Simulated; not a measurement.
# H2Li2O8Ni, PBE: a self-consistent calculation at fixed positions

Program: an electronic-structure code (development build), plane waves with its own PAW datasets. The cell is a known structure type with other elements put in, then strained and with its atoms displaced. It was generated, and needn't be a real material.

## Input

Lengths are in Å, energies in eV and positions fractional. Keys for the starting density, mixing and convergence are left out.

```yaml
crystal:
  lattice:
    - [4.654296, -0.050164, -0.036294]
    - [-2.335049, 5.024264, 0.256179]
    - [0.080682, 2.414268, 5.205027]
  atoms:
    - { symbol: H, position: [0.28896, 0.546902, 0.642754] }
    - { symbol: H, position: [0.724572, 0.448632, 0.353538] }
    - { symbol: Li, position: [0.999187, 0.057182, 0.25639] }
    - { symbol: Li, position: [0.987723, 0.928252, 0.71196] }
    - { symbol: O, position: [0.967924, 0.256837, 0.926152] }
    - { symbol: O, position: [0.03951, 0.776118, 0.052606] }
    - { symbol: O, position: [0.505002, 0.753615, 0.795501] }
    - { symbol: O, position: [0.455335, 0.222815, 0.212402] }
    - { symbol: O, position: [0.540589, 0.706104, 0.342641] }
    - { symbol: O, position: [0.47577, 0.276439, 0.694171] }
    - { symbol: O, position: [0.047025, 0.711276, 0.547281] }
    - { symbol: O, position: [0.953483, 0.258578, 0.470745] }
    - { symbol: Ni, position: [0.483316, 0.993153, 0.971527] }
kpoints:
  mp_grid: { grid: [5, 4, 4], shift: [0.5, 0.0, 0.0] }
magnetization:
  spin_polarized: false
scf:
  occupations: { method: gaussian, width: 0.1402 }
  lower_state_search: "off"
hamiltonian:
  pseudopotentials: { kind: paw }
  xc: pbe
basis:
  ecutwfc: 420
```

## Result

- Free energy: -10794.8228 eV per cell, -830.3710 eV per atom (its zero depends on the PAW datasets)
- Energy extrapolated to zero smearing: -10794.7401 eV per cell
- Valence electrons: 74
- k-points at the start of the run: 42
- Spin: not polarised

Electrons near each atom are the smooth valence density's integral over a sphere (radii in Å: H 0.66, Li 1.40, O 0.95, Ni 1.38). The spheres may overlap, only waves up to 11 Å⁻¹ are summed, and the values aren't ionic charges.

| Atom | Electrons |
|---|---|
| H 1 | 0.36 |
| H 2 | 0.33 |
| Li 3 | 4.09 |
| Li 4 | 4.16 |
| O 5 | 5.34 |
| O 6 | 5.42 |
| O 7 | 5.30 |
| O 8 | 5.25 |
| O 9 | 5.30 |
| O 10 | 5.42 |
| O 11 | 5.24 |
| O 12 | 5.25 |
| Ni 13 | 18.37 |

Long-wave Fourier components of the smooth valence density, as its integral over the cell times exp(-iG·r), in electrons:

| h k l | d, Å | Re | Im |
|---|---|---|---|
| 0 0 1 | 5.085 | 11.5 | 4.45 |
| 0 1 1 | 4.544 | 17.1 | 1.80 |
| 0 1 0 | 4.435 | 16.0 | 0.57 |
| 1 -1 0 | 4.148 | -12.3 | -1.06 |
| 1 0 0 | 4.095 | -11.0 | -2.36 |
| 1 0 1 | 3.605 | -11.9 | -4.74 |
| 1 -1 -1 | 3.603 | -11.4 | 2.33 |
| 1 -1 1 | 2.929 | -14.5 | -5.95 |
| 1 0 -1 | 2.891 | -12.7 | -0.17 |
| 0 1 2 | 2.847 | 8.44 | 5.39 |
| 0 1 -1 | 2.767 | 16.5 | -1.16 |
| 1 -2 -1 | 2.710 | -12.6 | 0.54 |
| 1 1 1 | 2.682 | -12.9 | -2.79 |
| 0 0 2 | 2.542 | 9.01 | 4.95 |

This state isn't known to be the ground state.
